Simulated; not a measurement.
# In4Ba4Tb4, LDA: a self-consistent calculation at fixed positions

Program: an electronic-structure code (development build), plane waves with its own PAW datasets. The cell is a known structure type with other elements put in, at an estimated volume. It was generated, and needn't be a real material.

## Input

Lengths are in Å, energies in eV and positions fractional. Keys for the starting density, mixing and convergence are left out.

```yaml
crystal:
  lattice:
    - [8.092415, 0.0, 0.0]
    - [0.0, 5.024312, 0.0]
    - [0.0, 0.0, 8.756718]
  atoms:
    - { symbol: In, position: [0.8368, 0.25, 0.5688] }
    - { symbol: In, position: [0.6632, 0.75, 0.0688] }
    - { symbol: In, position: [0.3368, 0.25, 0.9312] }
    - { symbol: In, position: [0.1632, 0.75, 0.4312] }
    - { symbol: Ba, position: [0.219, 0.25, 0.6166] }
    - { symbol: Ba, position: [0.281, 0.75, 0.1166] }
    - { symbol: Ba, position: [0.719, 0.25, 0.8834] }
    - { symbol: Ba, position: [0.781, 0.75, 0.3834] }
    - { symbol: Tb, position: [0.0, 0.25, 0.1913] }
    - { symbol: Tb, position: [0.5, 0.75, 0.6913] }
    - { symbol: Tb, position: [0.5, 0.25, 0.3087] }
    - { symbol: Tb, position: [0.0, 0.75, 0.8087] }
kpoints:
  mp_grid: { grid: [3, 4, 2], shift: [0.5, 0.0, 0.5] }
magnetization:
  spin_polarized: false
scf:
  occupations: { method: fermi_dirac }
  lower_state_search: "off"
hamiltonian:
  pseudopotentials: { kind: paw }
  xc: lda
basis:
  ecutwfc: 420
```

## Result

- Free energy: -83863.2508 eV per cell, -6988.6042 eV per atom (its zero depends on the PAW datasets)
- Energy extrapolated to zero smearing: -83861.4652 eV per cell
- Valence electrons: 168
- k-points at the start of the run: 6
- Spin: not polarised

Electrons near each atom are the smooth valence density's integral over a sphere (radii in Å: In 1.40, Ba 1.40, Tb 1.40). The spheres may overlap, only waves up to 11 Å⁻¹ are summed, and the values aren't ionic charges.

| Atom | Electrons |
|---|---|
| In 1 | 11.67 |
| In 2 | 11.67 |
| In 3 | 11.67 |
| In 4 | 11.67 |
| Ba 5 | 7.60 |
| Ba 6 | 7.60 |
| Ba 7 | 7.60 |
| Ba 8 | 7.60 |
| Tb 9 | 16.86 |
| Tb 10 | 16.86 |
| Tb 11 | 16.86 |
| Tb 12 | 16.86 |

Long-wave Fourier components of the smooth valence density, as its integral over the cell times exp(-iG·r), in electrons:

| h k l | d, Å | Re | Im |
|---|---|---|---|
| 1 0 1 | 5.943 | -1.80 | 0.00 |
| 1 0 -1 | 5.943 | -1.80 | 0.00 |
| 0 0 2 | 4.378 | -15.2 | 0.00 |
| 0 1 1 | 4.358 | -22.4 | 0.00 |
| 0 1 -1 | 4.358 | 22.4 | 0.00 |
| 2 0 0 | 4.046 | 18.9 | 0.00 |
| 1 0 2 | 3.851 | 4.44 | 0.00 |
| 1 0 -2 | 3.851 | -4.44 | 0.00 |
| 1 1 1 | 3.837 | -14.0 | 0.00 |
| 1 1 -1 | 3.837 | -14.0 | 0.00 |
| 1 -1 1 | 3.837 | 14.0 | 0.00 |
| 1 -1 -1 | 3.837 | 14.0 | 0.00 |
| 2 0 1 | 3.673 | -8.48 | 0.00 |
| 2 0 -1 | 3.673 | 8.48 | 0.00 |

This state isn't known to be the ground state.
